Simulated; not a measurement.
# Lu2SrIO2, r2SCAN: a self-consistent calculation at fixed positions

Program: an electronic-structure code (development build), plane waves with its own PAW datasets. The cell is a crystal's, with a point defect. It was generated, and needn't be a real material.

## Input

Lengths are in Å, energies in eV and positions fractional. Keys for the starting density, mixing and convergence are left out.

```yaml
crystal:
  lattice:
    - [3.826577, 0.047716, -0.049939]
    - [0.047716, 3.74263, -0.055556]
    - [-0.118929, -0.132307, 9.116473]
  atoms:
    - { symbol: Lu, position: [0.761292, 0.773598, 0.386805] }
    - { symbol: Lu, position: [0.254026, 0.240735, 0.616963] }
    - { symbol: Sr, position: [0.244862, 0.2465, 0.185822] }
    - { symbol: I, position: [0.739653, 0.74693, 0.826963] }
    - { symbol: O, position: [0.750631, 0.249184, 0.494934] }
    - { symbol: O, position: [0.255346, 0.751078, 0.500531] }
kpoints:
  mp_grid: { grid: [5, 5, 2], shift: [0.0, 0.0, 0.5] }
magnetization:
  spin_polarized: false
scf:
  occupations: { method: fermi_dirac }
  lower_state_search: "off"
hamiltonian:
  pseudopotentials: { kind: paw }
  xc: r2scan
basis:
  ecutwfc: 500
```

## Result

- Free energy: -41714.8693 eV per cell, -6952.4782 eV per atom (its zero depends on the PAW datasets)
- Energy extrapolated to zero smearing: -41714.8160 eV per cell
- Valence electrons: 89
- k-points at the start of the run: 25
- Spin: not polarised

Electrons near each atom are the smooth valence density's integral over a sphere (radii in Å: Lu 1.40, Sr 1.40, I 1.40, O 0.95). The spheres may overlap, only waves up to 11 Å⁻¹ are summed, and the values aren't ionic charges.

| Atom | Electrons |
|---|---|
| Lu 1 | 23.41 |
| Lu 2 | 23.11 |
| Sr 3 | 8.14 |
| I 4 | 15.16 |
| O 5 | 5.86 |
| O 6 | 5.85 |

Long-wave Fourier components of the smooth valence density, as its integral over the cell times exp(-iG·r), in electrons:

| h k l | d, Å | Re | Im |
|---|---|---|---|
| 0 0 1 | 9.111 | -36.3 | 5.98 |
| 0 0 2 | 4.556 | 3.42 | 6.14 |
| 1 0 0 | 3.825 | 0.13 | 6.50 |
| 0 1 0 | 3.741 | 3.93 | 6.34 |
| 1 0 -1 | 3.559 | -10.7 | 4.99 |
| 0 1 -1 | 3.496 | -12.4 | 4.43 |
| 1 0 1 | 3.495 | 9.09 | 0.91 |
| 0 1 1 | 3.426 | 6.41 | 1.60 |
| 0 0 3 | 3.037 | -4.61 | -0.40 |
| 1 0 -2 | 2.967 | 46.0 | -2.83 |
| 0 1 -2 | 2.933 | 45.1 | -3.13 |
| 1 0 2 | 2.893 | -44.6 | -0.80 |
| 0 1 2 | 2.851 | -43.1 | -0.53 |
| 1 1 0 | 2.708 | -36.6 | 1.83 |

This state isn't known to be the ground state.
